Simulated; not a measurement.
# As4Mg4Na4, a composed functional: a self-consistent calculation at fixed positions

Program: an electronic-structure code (development build), plane waves with its own PAW datasets. The cell is strained, with displaced atoms. It was generated, and needn't be a real material.

## Input

Lengths are in Å, energies in eV and positions fractional. Keys for the starting density, mixing and convergence are left out.

```yaml
crystal:
  lattice:
    - [4.388797, -0.192982, -6.840126]
    - [0.005434, 4.495354, 0.122918]
    - [4.488363, 0.20385, 6.901807]
  atoms:
    - { symbol: As, position: [0.045653, 0.265046, 0.259021] }
    - { symbol: As, position: [0.46734, 0.293571, 0.722891] }
    - { symbol: As, position: [0.459967, 0.801399, 0.27796] }
    - { symbol: As, position: [0.969586, 0.785493, 0.763702] }
    - { symbol: Mg, position: [0.378291, 0.249215, 0.425962] }
    - { symbol: Mg, position: [0.863362, 0.215939, 0.85075] }
    - { symbol: Mg, position: [0.094624, 0.744838, 0.110143] }
    - { symbol: Mg, position: [0.66977, 0.791758, 0.706524] }
    - { symbol: Na, position: [0.285463, 0.268495, 0.921446] }
    - { symbol: Na, position: [0.815287, 0.262726, 0.428036] }
    - { symbol: Na, position: [0.181447, 0.704285, 0.561536] }
    - { symbol: Na, position: [0.692771, 0.727519, 0.089561] }
kpoints:
  mp_grid: { grid: [3, 4, 3], shift: [0.5, 0.5, 0.0] }
magnetization:
  spin_polarized: false
scf:
  occupations: { method: fermi_dirac }
  lower_state_search: "off"
hamiltonian:
  pseudopotentials: { kind: paw }
  xc: { exchange: r2scan, correlation: pbe }
basis:
  ecutwfc: 500
```

## Result

- Free energy: -33122.9351 eV per cell, -2760.2446 eV per atom (its zero depends on the PAW datasets)
- Energy extrapolated to zero smearing: -33122.9346 eV per cell
- Valence electrons: 136
- k-points at the start of the run: 18
- Spin: not polarised

Electrons near each atom are the smooth valence density's integral over a sphere (radii in Å: As 1.40, Mg 1.40, Na 1.40). The spheres may overlap, only waves up to 11 Å⁻¹ are summed, and the values aren't ionic charges.

| Atom | Electrons |
|---|---|
| As 1 | 14.22 |
| As 2 | 14.25 |
| As 3 | 14.09 |
| As 4 | 14.37 |
| Mg 5 | 9.25 |
| Mg 6 | 9.04 |
| Mg 7 | 9.02 |
| Mg 8 | 9.15 |
| Na 9 | 8.28 |
| Na 10 | 8.24 |
| Na 11 | 8.26 |
| Na 12 | 8.22 |

Long-wave Fourier components of the smooth valence density, as the integral over the cell of the density times exp(-iG·r), in electrons:

| h k l | d, Å | Re | Im |
|---|---|---|---|
| 0 0 1 | 7.502 | -3.47 | 4.99 |
| 1 0 0 | 7.406 | 4.27 | -4.48 |
| 1 0 -1 | 6.862 | 23.6 | 5.34 |
| 0 1 0 | 4.490 | 1.23 | -0.85 |
| 1 0 1 | 4.438 | -0.97 | 3.64 |
| 1 0 -2 | 4.090 | 0.10 | -7.54 |
| 2 0 -1 | 4.043 | 8.23 | -2.99 |
| 0 1 1 | 3.909 | 2.04 | 7.86 |
| 1 -1 0 | 3.889 | 8.05 | 1.96 |
| 1 -1 -1 | 3.858 | -15.2 | -16.0 |
| 0 1 -1 | 3.799 | 0.42 | 7.79 |
| 1 1 0 | 3.791 | -7.30 | 7.75 |
| 0 0 2 | 3.751 | -31.1 | 5.57 |
| 2 0 0 | 3.703 | 17.7 | 8.13 |

This state isn't known to be the ground state.
